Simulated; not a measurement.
# P4Mg2Br2, CAM-B3LYP: a self-consistent calculation at fixed positions

Program: an electronic-structure code (development build), plane waves with its own PAW datasets. The cell is a known structure type with other elements put in, at an estimated volume. It was generated, and needn't be a real material.

## Input

Lengths are in Å, energies in eV and positions fractional. Keys for the starting density, mixing and convergence are left out.

```yaml
crystal:
  lattice:
    - [0.0, 6.075369, 0.0]
    - [6.075369, 0.0, 0.0]
    - [3.037685, 3.037685, -5.360152]
  atoms:
    - { symbol: P, position: [0.375, 0.395, 0.75] }
    - { symbol: P, position: [0.605, 0.125, 0.25] }
    - { symbol: P, position: [0.875, 0.855, 0.75] }
    - { symbol: P, position: [0.145, 0.625, 0.25] }
    - { symbol: Mg, position: [0.5, 0.5, 0.0] }
    - { symbol: Mg, position: [0.25, 0.75, 0.5] }
    - { symbol: Br, position: [0.0, 0.0, 0.0] }
    - { symbol: Br, position: [0.75, 0.25, 0.5] }
kpoints:
  mp_grid: { grid: [2, 2, 2], shift: [0, 0, 0] }
magnetization:
  spin_polarized: false
scf:
  occupations: { method: fermi_dirac }
hamiltonian:
  pseudopotentials: { kind: paw }
  xc: cam_b3lyp
basis:
  ecutwfc: 420
```

## Result

The hybrid ran on the mesh above. Its free energy and density were then corrected to a 4×4×4 mesh, by adding the change that a BLYP run showed between the two meshes.

- Free energy: -12478.5996 eV per cell, -1559.8249 eV per atom (its zero depends on the PAW datasets)
- Valence electrons: 54
- k-points at the start of the run: 4
- Spin: not polarised

Electrons near each atom are the smooth valence density's integral over a sphere (radii in Å: P 1.39, Mg 1.40, Br 1.40). The spheres may overlap, only waves up to 11 Å⁻¹ are summed, and the values aren't ionic charges.

| Atom | Electrons |
|---|---|
| P 1 | 4.30 |
| P 2 | 4.30 |
| P 3 | 4.30 |
| P 4 | 4.30 |
| Mg 5 | 9.22 |
| Mg 6 | 9.22 |
| Br 7 | 5.98 |
| Br 8 | 5.98 |

Long-wave Fourier components of the smooth valence density, as its integral over the cell times exp(-iG·r), in electrons:

| h k l | d, Å | Re | Im |
|---|---|---|---|
| 0 1 0 | 5.286 | -4.20 | 4.20 |
| 1 0 0 | 5.286 | -4.20 | -4.20 |
| 0 1 1 | 5.286 | -4.20 | -4.20 |
| 1 0 1 | 5.286 | -4.20 | 4.20 |
| 1 -1 1 | 3.352 | 21.5 | 8.73 |
| 1 -1 -1 | 3.352 | 21.5 | -8.73 |
| 1 1 0 | 3.352 | 21.5 | 8.73 |
| 1 1 2 | 3.352 | 21.5 | -8.73 |
| 0 1 2 | 3.080 | -4.12 | 4.12 |
| 1 0 2 | 3.080 | -4.12 | -4.12 |
| 0 1 -1 | 3.080 | -4.12 | -4.12 |
| 1 0 -1 | 3.080 | -4.12 | 4.12 |
| 0 2 1 | 3.038 | 12.8 | 0.00 |
| 2 0 1 | 3.038 | 12.8 | 0.00 |

This state isn't known to be the ground state.
